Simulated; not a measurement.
# Hf6Si6Ca4, PBE: a self-consistent calculation at fixed positions

Program: an electronic-structure code (development build), plane waves with its own PAW datasets. The cell is disordered. It was generated, and needn't be a real material.

## Input

Lengths are in Å, energies in eV and positions fractional. Keys for the starting density, mixing and convergence are left out.

```yaml
crystal:
  lattice:
    - [5.866375, -0.575227, 0.683187]
    - [-0.068427, 6.863245, 0.269787]
    - [-0.787002, 0.349366, 8.591139]
  atoms:
    - { symbol: Hf, position: [0.221655, 0.902513, 0.627306] }
    - { symbol: Hf, position: [0.016449, 0.299615, 0.607637] }
    - { symbol: Si, position: [0.666652, 0.01601, 0.648045] }
    - { symbol: Si, position: [0.217075, 0.560348, 0.794295] }
    - { symbol: Si, position: [0.524403, 0.696497, 0.405178] }
    - { symbol: Si, position: [0.013569, 0.708074, 0.97354] }
    - { symbol: Si, position: [0.922846, 0.988072, 0.839902] }
    - { symbol: Si, position: [0.267597, 0.897896, 0.323477] }
    - { symbol: Ca, position: [0.517309, 0.317722, 0.481066] }
    - { symbol: Ca, position: [0.478199, 0.200694, 0.157314] }
    - { symbol: Ca, position: [0.677286, 0.628593, 0.715503] }
    - { symbol: Ca, position: [0.846117, 0.938595, 0.249421] }
    - { symbol: Hf, position: [0.569129, 0.640779, 0.064274] }
    - { symbol: Hf, position: [0.114171, 0.53906, 0.252235] }
    - { symbol: Hf, position: [0.413856, 0.227761, 0.819591] }
    - { symbol: Hf, position: [0.930596, 0.317586, 0.980887] }
kpoints:
  mp_grid: { grid: [3, 3, 2], shift: [0.5, 0.5, 0.5] }
magnetization:
  spin_polarized: false
scf:
  occupations: { method: fermi_dirac }
  lower_state_search: "off"
hamiltonian:
  pseudopotentials: { kind: paw }
  xc: pbe
basis:
  ecutwfc: 420
```

## Result

- Free energy: -105405.4148 eV per cell, -6587.8384 eV per atom (its zero depends on the PAW datasets)
- Energy extrapolated to zero smearing: -105405.1559 eV per cell
- Valence electrons: 220
- k-points at the start of the run: 9
- Spin: not polarised

Electrons near each atom are the smooth valence density's integral over a sphere (radii in Å: Hf 1.40, Si 1.40, Ca 1.40). The spheres may overlap, only waves up to 11 Å⁻¹ are summed, and the values aren't ionic charges.

| Atom | Electrons |
|---|---|
| Hf 1 | 24.06 |
| Hf 2 | 23.98 |
| Si 3 | 3.63 |
| Si 4 | 3.69 |
| Si 5 | 3.46 |
| Si 6 | 3.69 |
| Si 7 | 3.70 |
| Si 8 | 3.64 |
| Ca 9 | 8.77 |
| Ca 10 | 8.72 |
| Ca 11 | 8.76 |
| Ca 12 | 8.67 |
| Hf 13 | 23.85 |
| Hf 14 | 23.91 |
| Hf 15 | 24.04 |
| Hf 16 | 24.05 |

Long-wave Fourier components of the smooth valence density, as its integral over the cell times exp(-iG·r), in electrons:

| h k l | d, Å | Re | Im |
|---|---|---|---|
| 0 0 1 | 8.603 | 14.5 | 19.6 |
| 0 1 0 | 6.809 | -27.3 | -27.5 |
| 1 0 0 | 5.900 | 10.6 | -20.4 |
| 0 1 1 | 5.569 | 6.69 | 20.0 |
| 0 1 -1 | 5.136 | -54.4 | -27.9 |
| 1 0 1 | 4.933 | -3.74 | 22.4 |
| 1 0 -1 | 4.801 | -26.9 | 30.1 |
| 1 -1 0 | 4.709 | -8.52 | 5.15 |
| 0 0 2 | 4.301 | -7.29 | -37.3 |
| 1 1 0 | 4.246 | -11.0 | -25.3 |
| 1 -1 -1 | 4.191 | -14.0 | 1.91 |
| 1 -1 1 | 4.072 | 35.3 | 20.1 |
| 1 1 1 | 3.922 | 22.3 | -2.72 |
| 0 1 2 | 3.781 | 9.18 | -15.7 |

This state isn't known to be the ground state.
